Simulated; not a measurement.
# F6KHg2Mo, r2SCAN: a self-consistent calculation at fixed positions

Program: an electronic-structure code (development build), plane waves with its own PAW datasets. The cell is a known structure type with other elements put in, then strained and with its atoms displaced. It was generated, and needn't be a real material.

## Input

Lengths are in Å, energies in eV and positions fractional. Keys for the starting density, mixing and convergence are left out.

```yaml
crystal:
  lattice:
    - [-6.4e-05, 4.493253, 4.493131]
    - [4.493159, -0.000158, 4.493225]
    - [4.493065, 4.493252, -6.3e-05]
  atoms:
    - { symbol: F, position: [0.766763, 0.231885, 0.219471] }
    - { symbol: F, position: [0.231724, 0.773196, 0.232928] }
    - { symbol: F, position: [0.232714, 0.774064, 0.770433] }
    - { symbol: F, position: [0.781002, 0.228533, 0.77354] }
    - { symbol: F, position: [0.223097, 0.21897, 0.780478] }
    - { symbol: F, position: [0.764404, 0.771126, 0.235526] }
    - { symbol: K, position: [0.479245, 0.520389, 0.492438] }
    - { symbol: Hg, position: [0.253977, 0.260257, 0.239374] }
    - { symbol: Hg, position: [0.741356, 0.748893, 0.759634] }
    - { symbol: Mo, position: [0.008188, 0.998139, 2.0e-06] }
kpoints:
  mp_grid: { grid: [4, 4, 4], shift: [0.0, 0.0, 0.0] }
magnetization:
  spin_polarized: false
scf:
  occupations: { method: fermi_dirac }
  lower_state_search: "off"
hamiltonian:
  pseudopotentials: { kind: paw }
  xc: r2scan
basis:
  ecutwfc: 500
```

## Result

- Free energy: -39026.9987 eV per cell, -3902.6999 eV per atom (its zero depends on the PAW datasets)
- Energy extrapolated to zero smearing: -39026.8487 eV per cell
- Valence electrons: 105
- k-points at the start of the run: 36
- Spin: not polarised

Electrons near each atom are the smooth valence density's integral over a sphere (radii in Å: F 0.96, K 1.40, Hg 1.40, Mo 1.40). The spheres may overlap, only waves up to 11 Å⁻¹ are summed, and the values aren't ionic charges.

| Atom | Electrons |
|---|---|
| F 1 | 6.67 |
| F 2 | 6.69 |
| F 3 | 6.68 |
| F 4 | 6.67 |
| F 5 | 6.70 |
| F 6 | 6.67 |
| K 7 | 7.95 |
| Hg 8 | 18.48 |
| Hg 9 | 18.48 |
| Mo 10 | 12.47 |

Long-wave Fourier components of the smooth valence density, as its integral over the cell times exp(-iG·r), in electrons:

| h k l | d, Å | Re | Im |
|---|---|---|---|
| 0 1 0 | 5.189 | 8.12 | 1.12 |
| 1 0 0 | 5.188 | 7.40 | -1.45 |
| 0 0 1 | 5.188 | 11.3 | -0.43 |
| 1 1 1 | 5.188 | 10.2 | -0.78 |
| 1 0 1 | 4.493 | -2.38 | 1.12 |
| 1 1 0 | 4.493 | -2.12 | -1.57 |
| 0 1 1 | 4.493 | -2.24 | -0.33 |
| 0 1 -1 | 3.177 | 28.9 | -3.28 |
| 1 -1 0 | 3.177 | 28.8 | 2.26 |
| 2 1 1 | 3.177 | 29.0 | 1.01 |
| 1 2 1 | 3.177 | 29.2 | -2.99 |
| 1 0 -1 | 3.177 | 28.9 | -0.53 |
| 1 1 2 | 3.177 | 29.2 | 0.10 |
| 1 -1 1 | 2.710 | 2.05 | -1.53 |

This state isn't known to be the ground state.
